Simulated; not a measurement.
# RuHf, HSE06: a self-consistent calculation at fixed positions

Program: an electronic-structure code (development build), plane waves with its own PAW datasets. The cell is a known structure type with other elements put in, at an estimated volume. It was generated, and needn't be a real material.

## Input

Lengths are in Å, energies in eV and positions fractional. Keys for the starting density, mixing and convergence are left out.

```yaml
crystal:
  lattice:
    - [3.338638, 0.0, 0.0]
    - [0.0, 3.338638, 0.0]
    - [0.0, 0.0, 3.338638]
  atoms:
    - { symbol: Ru, position: [0.0, 0.0, 0.0] }
    - { symbol: Hf, position: [0.5, 0.5, 0.5] }
kpoints:
  mp_grid: { grid: [4, 4, 4], shift: [0, 0, 0] }
magnetization:
  spin_polarized: false
scf:
  occupations: { method: fermi_dirac }
hamiltonian:
  pseudopotentials: { kind: paw }
  xc: hse06
basis:
  ecutwfc: 420
```

## Result

The hybrid ran on the mesh above. Its free energy and density were then corrected to a 5×5×5 mesh, by adding the change that a PBE run showed between the two meshes.

- Free energy: -21603.7849 eV per cell, -10801.8925 eV per atom (its zero depends on the PAW datasets)
- Valence electrons: 42
- k-points at the start of the run: 10
- Spin: not polarised

Electrons near each atom are the smooth valence density's integral over a sphere (radii in Å: Ru 1.40, Hf 1.40). The spheres may overlap, only waves up to 11 Å⁻¹ are summed, and the values aren't ionic charges.

| Atom | Electrons |
|---|---|
| Ru 1 | 15.14 |
| Hf 2 | 23.87 |

Long-wave Fourier components of the smooth valence density, as its integral over the cell times exp(-iG·r), in electrons:

| h k l | d, Å | Re | Im |
|---|---|---|---|
| 0 0 1 | 3.339 | -7.89 | 0.00 |
| 0 1 0 | 3.339 | -7.89 | 0.00 |
| 1 0 0 | 3.339 | -7.89 | 0.00 |
| 0 1 1 | 2.361 | 21.7 | 0.00 |
| 0 1 -1 | 2.361 | 21.7 | 0.00 |
| 1 0 1 | 2.361 | 21.7 | 0.00 |
| 1 0 -1 | 2.361 | 21.7 | 0.00 |
| 1 1 0 | 2.361 | 21.7 | 0.00 |
| 1 -1 0 | 2.361 | 21.7 | 0.00 |
| 1 1 1 | 1.928 | -6.30 | 0.00 |
| 1 1 -1 | 1.928 | -6.30 | 0.00 |
| 1 -1 1 | 1.928 | -6.30 | 0.00 |
| 1 -1 -1 | 1.928 | -6.30 | 0.00 |
| 0 0 2 | 1.669 | 13.5 | 0.00 |

This state isn't known to be the ground state.
